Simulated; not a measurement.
# Li2La2P2Se8Zr, PBE: a self-consistent calculation at fixed positions

Program: an electronic-structure code (development build), plane waves with its own PAW datasets. The cell is a crystal's, with a point defect. It was generated, and needn't be a real material.

## Input

Lengths are in Å, energies in eV and positions fractional. Keys for the starting density, mixing and convergence are left out.

```yaml
crystal:
  lattice:
    - [-10.347752, 0.178294, 0.373899]
    - [-0.027018, -5.14301, 3.162844]
    - [-0.202877, 5.307757, 3.427128]
  atoms:
    - { symbol: Li, position: [0.506523, 0.600109, 0.606145] }
    - { symbol: Li, position: [0.993497, 0.610551, 0.618499] }
    - { symbol: La, position: [0.49829, 0.118581, 0.089607] }
    - { symbol: La, position: [0.004512, 0.085498, 0.111319] }
    - { symbol: P, position: [0.245722, 0.422572, 0.841033] }
    - { symbol: P, position: [0.738657, 0.818724, 0.411867] }
    - { symbol: Se, position: [0.756122, 0.925063, 0.813984] }
    - { symbol: Se, position: [0.254271, 0.795846, 0.922966] }
    - { symbol: Se, position: [0.250845, 0.394109, 0.225784] }
    - { symbol: Se, position: [0.760582, 0.207032, 0.397731] }
    - { symbol: Se, position: [0.579283, 0.667197, 0.248352] }
    - { symbol: Se, position: [0.420922, 0.167701, 0.679112] }
    - { symbol: Se, position: [0.935976, 0.685905, 0.222999] }
    - { symbol: Se, position: [0.078092, 0.23523, 0.659954] }
    - { symbol: Zr, position: [0.702938, 0.450933, 0.836556] }
kpoints:
  mp_grid: { grid: [2, 4, 3], shift: [0.0, 0.0, 0.5] }
magnetization:
  spin_polarized: false
scf:
  occupations: { method: fermi_dirac }
  lower_state_search: "off"
hamiltonian:
  pseudopotentials: { kind: paw }
  xc: pbe
total_charge: 2
basis:
  ecutwfc: 420
```

## Result

- Free energy: -62385.1411 eV per cell, -4159.0094 eV per atom (its zero depends on the PAW datasets)
- Energy extrapolated to zero smearing: -62385.0369 eV per cell
- Valence electrons: 176
- k-points at the start of the run: 14
- Spin: not polarised

Electrons near each atom are the smooth valence density's integral over a sphere (radii in Å: Li 1.40, La 1.40, P 1.39, Se 1.40, Zr 1.40). The spheres may overlap, only waves up to 11 Å⁻¹ are summed, and the values aren't ionic charges.

| Atom | Electrons |
|---|---|
| Li 1 | 2.56 |
| Li 2 | 2.47 |
| La 3 | 8.16 |
| La 4 | 8.12 |
| P 5 | 4.97 |
| P 6 | 5.06 |
| Se 7 | 15.05 |
| Se 8 | 15.20 |
| Se 9 | 14.93 |
| Se 10 | 15.14 |
| Se 11 | 15.41 |
| Se 12 | 15.03 |
| Se 13 | 15.07 |
| Se 14 | 15.07 |
| Zr 15 | 9.90 |

Long-wave Fourier components of the smooth valence density, as its integral over the cell times exp(-iG·r), in electrons:

| h k l | d, Å | Re | Im |
|---|---|---|---|
| 1 0 0 | 10.325 | -1.64 | 9.13 |
| 0 0 1 | 5.687 | 10.5 | -3.20 |
| 0 1 0 | 5.443 | 2.92 | -10.9 |
| 0 1 -1 | 5.218 | -13.1 | 3.02 |
| 2 0 0 | 5.162 | -17.8 | -3.79 |
| 1 0 1 | 5.152 | 6.74 | -17.3 |
| 1 1 0 | 4.899 | -13.0 | 9.80 |
| 1 0 -1 | 4.826 | -10.2 | -8.97 |
| 1 -1 0 | 4.735 | 13.1 | 8.77 |
| 1 -1 1 | 4.717 | 3.26 | -16.0 |
| 1 1 -1 | 4.599 | 0.44 | 4.78 |
| 2 0 1 | 3.979 | -8.14 | -11.1 |
| 2 1 0 | 3.825 | 0.86 | 10.6 |
| 2 -1 1 | 3.729 | -35.8 | 12.1 |

This state isn't known to be the ground state.
